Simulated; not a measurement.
# Cd2B4H4, r2SCAN: a self-consistent calculation at fixed positions

Program: an electronic-structure code (development build), plane waves with its own PAW datasets. The cell is a known structure type with other elements put in, at an estimated volume, with no exact symmetry. It was generated, and needn't be a real material.

## Input

Lengths are in Å, energies in eV and positions fractional. Keys for the starting density, mixing and convergence are left out.

```yaml
crystal:
  lattice:
    - [5.5886717, -0.00409486, -0.03084279]
    - [-0.00409486, 5.48377087, -0.09279603]
    - [-0.0168451, -0.05068076, 3.06017927]
  atoms:
    - { symbol: Cd, position: [0.997077, 0.018453, 0.014064] }
    - { symbol: Cd, position: [0.51213, 0.519653, 0.984488] }
    - { symbol: B, position: [0.394887, 0.887174, 0.045037] }
    - { symbol: B, position: [0.118236, 0.379429, 0.02419] }
    - { symbol: B, position: [0.611517, 0.124916, 0.98101] }
    - { symbol: B, position: [0.884031, 0.617162, 0.014909] }
    - { symbol: H, position: [0.170771, 0.665314, 0.5158] }
    - { symbol: H, position: [0.314492, 0.172508, 0.497274] }
    - { symbol: H, position: [0.813998, 0.337712, 0.53264] }
    - { symbol: H, position: [0.666664, 0.843576, 0.505343] }
kpoints:
  mp_grid: { grid: [3, 4, 6], shift: [0.5, 0.5, 0.0] }
magnetization:
  spin_polarized: false
scf:
  occupations: { method: cold, width: 0.1316 }
  lower_state_search: "off"
hamiltonian:
  pseudopotentials: { kind: paw }
  xc: r2scan
basis:
  ecutwfc: 500
```

## Result

- Free energy: -17210.3363 eV per cell, -1721.0336 eV per atom (its zero depends on the PAW datasets)
- Energy extrapolated to zero smearing: -17210.3350 eV per cell
- Valence electrons: 56
- k-points at the start of the run: 36
- Spin: not polarised

Electrons near each atom are the smooth valence density's integral over a sphere (radii in Å: Cd 1.40, B 1.15, H 0.66). The spheres may overlap, only waves up to 11 Å⁻¹ are summed, and the values aren't ionic charges.

| Atom | Electrons |
|---|---|
| Cd 1 | 19.16 |
| Cd 2 | 19.21 |
| B 3 | 2.61 |
| B 4 | 2.59 |
| B 5 | 2.59 |
| B 6 | 2.57 |
| H 7 | 0.49 |
| H 8 | 0.50 |
| H 9 | 0.51 |
| H 10 | 0.51 |

Long-wave Fourier components of the smooth valence density, as its integral over the cell times exp(-iG·r), in electrons:

| h k l | d, Å | Re | Im |
|---|---|---|---|
| 1 0 0 | 5.588 | -0.14 | 1.69 |
| 0 1 0 | 5.481 | 0.01 | -0.07 |
| 1 -1 0 | 3.917 | 26.2 | 2.77 |
| 1 1 0 | 3.910 | 25.8 | -4.56 |
| 0 0 1 | 3.059 | 30.1 | -0.23 |
| 2 0 0 | 2.794 | 24.6 | -1.65 |
| 0 2 0 | 2.741 | 23.6 | -5.91 |
| 0 1 -1 | 2.710 | 0.01 | 2.34 |
| 1 0 -1 | 2.696 | 0.47 | 3.53 |
| 1 0 1 | 2.671 | -0.45 | -1.04 |
| 0 1 1 | 2.634 | -0.02 | -2.25 |
| 2 -1 0 | 2.491 | 0.89 | 1.86 |
| 2 1 0 | 2.488 | -0.26 | 2.43 |
| 1 -2 0 | 2.462 | -0.63 | 1.10 |

This state isn't known to be the ground state.
